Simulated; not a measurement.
# Na4O8Cr2, PBEsol: a self-consistent calculation at fixed positions

Program: an electronic-structure code (development build), plane waves with its own PAW datasets. The cell is strained, with displaced atoms. It was generated, and needn't be a real material.

## Input

Lengths are in Å, energies in eV and positions fractional. Keys for the starting density, mixing and convergence are left out.

```yaml
crystal:
  lattice:
    - [2.919896, 4.581568, 0.111224]
    - [3.071311, -4.677514, -0.064754]
    - [-0.056641, -0.135917, -7.260616]
  atoms:
    - { symbol: Na, position: [0.18568, 0.814574, 0.752596], spin: 0.0 }
    - { symbol: Na, position: [0.808978, 0.191008, 0.245739], spin: 0.0 }
    - { symbol: O, position: [0.730795, 0.813489, 0.748253], spin: 0.0 }
    - { symbol: O, position: [0.27563, 0.185894, 0.247785], spin: 0.0 }
    - { symbol: O, position: [0.812336, 0.733998, 0.250429], spin: 0.0 }
    - { symbol: O, position: [0.184397, 0.26442, 0.751292], spin: 0.0 }
    - { symbol: O, position: [0.251357, 0.753869, 0.436451], spin: 0.0 }
    - { symbol: O, position: [0.750906, 0.247852, 0.936741], spin: 0.0 }
    - { symbol: O, position: [0.749377, 0.24676, 0.566521], spin: 0.0 }
    - { symbol: O, position: [0.244499, 0.745273, 0.063546], spin: 0.0 }
    - { symbol: Na, position: [0.50335, 0.502598, 0.002195], spin: 0.0 }
    - { symbol: Na, position: [0.497339, 0.497993, 0.496198], spin: 0.0 }
    - { symbol: Cr, position: [0.855983, 0.148611, 0.757065], spin: 3.0 }
    - { symbol: Cr, position: [0.147111, 0.851825, 0.250605], spin: 3.0 }
kpoints:
  mp_grid: { grid: [4, 4, 3], shift: [0.5, 0.5, 0.0] }
magnetization:
  spin_polarized: true
scf:
  occupations: { method: fermi_dirac }
hamiltonian:
  pseudopotentials: { kind: paw }
  xc: pbesol
basis:
  ecutwfc: 420
```

## Result

- Free energy: -17095.4237 eV per cell, -1221.1017 eV per atom (its zero depends on the PAW datasets)
- Energy extrapolated to zero smearing: -17095.4237 eV per cell
- Valence electrons: 112
- k-points at the start of the run: 24
- Spin: collinear, with every site's spin moment under 0.01 μB

Electrons near each atom are the smooth valence density's integral over a sphere (radii in Å: Na 1.40, O 0.95, Cr 1.40). The spheres may overlap, only waves up to 11 Å⁻¹ are summed, and the values aren't ionic charges.

| Atom | Electrons |
|---|---|
| Na 1 | 8.28 |
| Na 2 | 8.27 |
| O 3 | 5.62 |
| O 4 | 5.63 |
| O 5 | 5.66 |
| O 6 | 5.69 |
| O 7 | 5.70 |
| O 8 | 5.68 |
| O 9 | 5.66 |
| O 10 | 5.63 |
| Na 11 | 8.33 |
| Na 12 | 8.32 |
| Cr 13 | 16.73 |
| Cr 14 | 16.61 |

Long-wave Fourier components of the smooth valence density, as its integral over the cell times exp(-iG·r), in electrons:

| h k l | d, Å | Re | Im |
|---|---|---|---|
| 0 0 1 | 7.256 | 1.00 | -0.23 |
| 0 1 0 | 5.104 | 7.60 | -0.09 |
| 1 0 0 | 4.953 | 7.31 | 0.10 |
| 1 -1 0 | 4.625 | -4.54 | -0.41 |
| 0 1 1 | 4.188 | 12.8 | 0.13 |
| 0 1 -1 | 4.161 | -12.6 | -1.09 |
| 1 0 -1 | 4.157 | 13.1 | -0.33 |
| 1 0 1 | 4.028 | -11.6 | 1.52 |
| 1 -1 -1 | 3.969 | 20.2 | 0.24 |
| 1 -1 1 | 3.835 | -20.5 | 0.75 |
| 0 0 2 | 3.628 | -26.3 | 0.68 |
| 1 1 0 | 2.994 | 45.5 | 0.05 |
| 1 0 -2 | 2.976 | -31.6 | -0.40 |
| 0 1 2 | 2.967 | -31.7 | 0.58 |

This state isn't known to be the ground state.
